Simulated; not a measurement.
# H4I6O2K2, a composed functional: a self-consistent calculation at fixed positions

Program: an electronic-structure code (development build), plane waves with its own PAW datasets. The cell is a known structure type with other elements put in, at an estimated volume, with no exact symmetry. It was generated, and needn't be a real material.

## Input

Lengths are in Å, energies in eV and positions fractional. Keys for the starting density, mixing and convergence are left out.

```yaml
crystal:
  lattice:
    - [4.69348513, 0.00842511, -0.03503125]
    - [0.01828503, 10.32762817, -0.09869819]
    - [0.25530487, -0.08436015, 8.61673606]
  atoms:
    - { symbol: H, position: [0.39826, 0.797383, 0.380818] }
    - { symbol: H, position: [0.872001, 0.199388, 0.873792] }
    - { symbol: H, position: [0.348502, 0.651567, 0.335118] }
    - { symbol: H, position: [0.876382, 0.353285, 0.839094] }
    - { symbol: I, position: [0.391208, 0.036026, 0.000778] }
    - { symbol: I, position: [0.897987, 0.975601, 0.499851] }
    - { symbol: O, position: [0.395164, 0.724927, 0.298752] }
    - { symbol: O, position: [0.912048, 0.268113, 0.795295] }
    - { symbol: I, position: [0.918489, 0.443401, 0.407541] }
    - { symbol: I, position: [0.419913, 0.552537, 0.907903] }
    - { symbol: K, position: [0.907641, 0.759933, 0.118034] }
    - { symbol: K, position: [0.381829, 0.232538, 0.619782] }
    - { symbol: I, position: [0.164838, 0.249173, 0.200841] }
    - { symbol: I, position: [0.671242, 0.756162, 0.704844] }
kpoints:
  mp_grid: { grid: [4, 2, 2], shift: [0.0, 0.0, 0.5] }
magnetization:
  spin_polarized: false
scf:
  occupations: { method: fermi_dirac }
  lower_state_search: "off"
hamiltonian:
  pseudopotentials: { kind: paw }
  xc: { exchange: { pbe: 0.17, rpw86: 0.83 }, correlation: pbe }
basis:
  ecutwfc: 420
```

## Result

- Free energy: -49660.2327 eV per cell, -3547.1595 eV per atom (its zero depends on the PAW datasets)
- Energy extrapolated to zero smearing: -49660.2322 eV per cell
- Valence electrons: 136
- k-points at the start of the run: 8
- Spin: not polarised

Electrons near each atom are the smooth valence density's integral over a sphere (radii in Å: H 0.66, I 1.40, O 0.95, K 1.40). The spheres may overlap, only waves up to 11 Å⁻¹ are summed, and the values aren't ionic charges.

| Atom | Electrons |
|---|---|
| H 1 | 0.91 |
| H 2 | 0.95 |
| H 3 | 1.40 |
| H 4 | 1.05 |
| I 5 | 15.05 |
| I 6 | 15.03 |
| O 7 | 6.05 |
| O 8 | 5.95 |
| I 9 | 15.06 |
| I 10 | 15.03 |
| K 11 | 7.80 |
| K 12 | 7.81 |
| I 13 | 14.99 |
| I 14 | 14.94 |

Long-wave Fourier components of the smooth valence density, as its integral over the cell times exp(-iG·r), in electrons:

| h k l | d, Å | Re | Im |
|---|---|---|---|
| 0 1 0 | 10.326 | 1.33 | -1.55 |
| 0 0 1 | 8.617 | 0.32 | 0.11 |
| 0 1 -1 | 6.680 | 10.2 | -0.75 |
| 0 1 1 | 6.554 | -11.4 | 0.95 |
| 0 2 0 | 5.163 | -6.39 | -1.56 |
| 1 0 0 | 4.692 | 1.76 | -1.42 |
| 0 2 -1 | 4.467 | -6.88 | -21.3 |
| 0 2 1 | 4.392 | 5.47 | -21.2 |
| 0 0 2 | 4.309 | 6.35 | 4.68 |
| 1 1 0 | 4.279 | -20.9 | -16.4 |
| 1 -1 0 | 4.266 | 21.5 | 16.4 |
| 1 0 1 | 4.160 | -39.9 | -44.7 |
| 1 0 -1 | 4.083 | -7.84 | -2.72 |
| 0 1 -2 | 4.004 | 16.5 | 22.9 |

This state isn't known to be the ground state.
